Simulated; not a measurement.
# Al4Pt4, r2SCAN: a self-consistent calculation at fixed positions

Program: an electronic-structure code (development build), plane waves with its own PAW datasets. The cell is a known structure type with other elements put in, at an estimated volume. It was generated, and needn't be a real material.

## Input

Lengths are in Å, energies in eV and positions fractional. Keys for the starting density, mixing and convergence are left out.

```yaml
crystal:
  lattice:
    - [6.165966, 0.0, 0.0]
    - [0.0, 3.206981, 0.0]
    - [-0.33382, 0.0, 6.085132]
  atoms:
    - { symbol: Al, position: [0.318, 0.25, 0.9211] }
    - { symbol: Al, position: [0.682, 0.75, 0.0789] }
    - { symbol: Pt, position: [0.4737, 0.25, 0.3092] }
    - { symbol: Pt, position: [0.5263, 0.75, 0.6908] }
    - { symbol: Pt, position: [0.0076, 0.25, 0.1871] }
    - { symbol: Pt, position: [0.9924, 0.75, 0.8129] }
    - { symbol: Al, position: [0.8215, 0.25, 0.5492] }
    - { symbol: Al, position: [0.1785, 0.75, 0.4508] }
kpoints:
  mp_grid: { grid: [3, 6, 3], shift: [0.5, 0.5, 0.5] }
magnetization:
  spin_polarized: false
scf:
  occupations: { method: fermi_dirac, width: 0.0909 }
  lower_state_search: "off"
hamiltonian:
  pseudopotentials: { kind: paw }
  xc: r2scan
basis:
  ecutwfc: 500
```

## Result

- Free energy: -52316.1192 eV per cell, -6539.5149 eV per atom (its zero depends on the PAW datasets)
- Energy extrapolated to zero smearing: -52316.0710 eV per cell
- Valence electrons: 84
- k-points at the start of the run: 15
- Spin: not polarised

Electrons near each atom are the smooth valence density's integral over a sphere (radii in Å: Al 1.40, Pt 1.40). The spheres may overlap, only waves up to 11 Å⁻¹ are summed, and the values aren't ionic charges.

| Atom | Electrons |
|---|---|
| Al 1 | 2.48 |
| Al 2 | 2.48 |
| Pt 3 | 17.29 |
| Pt 4 | 17.29 |
| Pt 5 | 17.31 |
| Pt 6 | 17.31 |
| Al 7 | 2.61 |
| Al 8 | 2.61 |

Long-wave Fourier components of the smooth valence density, as the integral over the cell of the density times exp(-iG·r), in electrons:

| h k l | d, Å | Re | Im |
|---|---|---|---|
| 1 0 0 | 6.157 | 0.48 | 0.00 |
| 0 0 1 | 6.085 | 0.39 | 0.00 |
| 1 0 -1 | 4.452 | 24.0 | 0.00 |
| 1 0 1 | 4.214 | 13.3 | 0.00 |
| 2 0 0 | 3.078 | 42.0 | 0.00 |
| 0 0 2 | 3.043 | -30.5 | 0.00 |
| 1 1 0 | 2.844 | -4.32 | 0.00 |
| 1 -1 0 | 2.844 | 4.32 | 0.00 |
| 0 1 1 | 2.837 | -37.7 | 0.00 |
| 0 1 -1 | 2.837 | 37.7 | 0.00 |
| 2 0 -1 | 2.810 | -3.14 | 0.00 |
| 1 0 -2 | 2.789 | -1.87 | 0.00 |
| 2 0 1 | 2.688 | 4.55 | 0.00 |
| 1 0 2 | 2.670 | 2.57 | 0.00 |

This state isn't known to be the ground state.
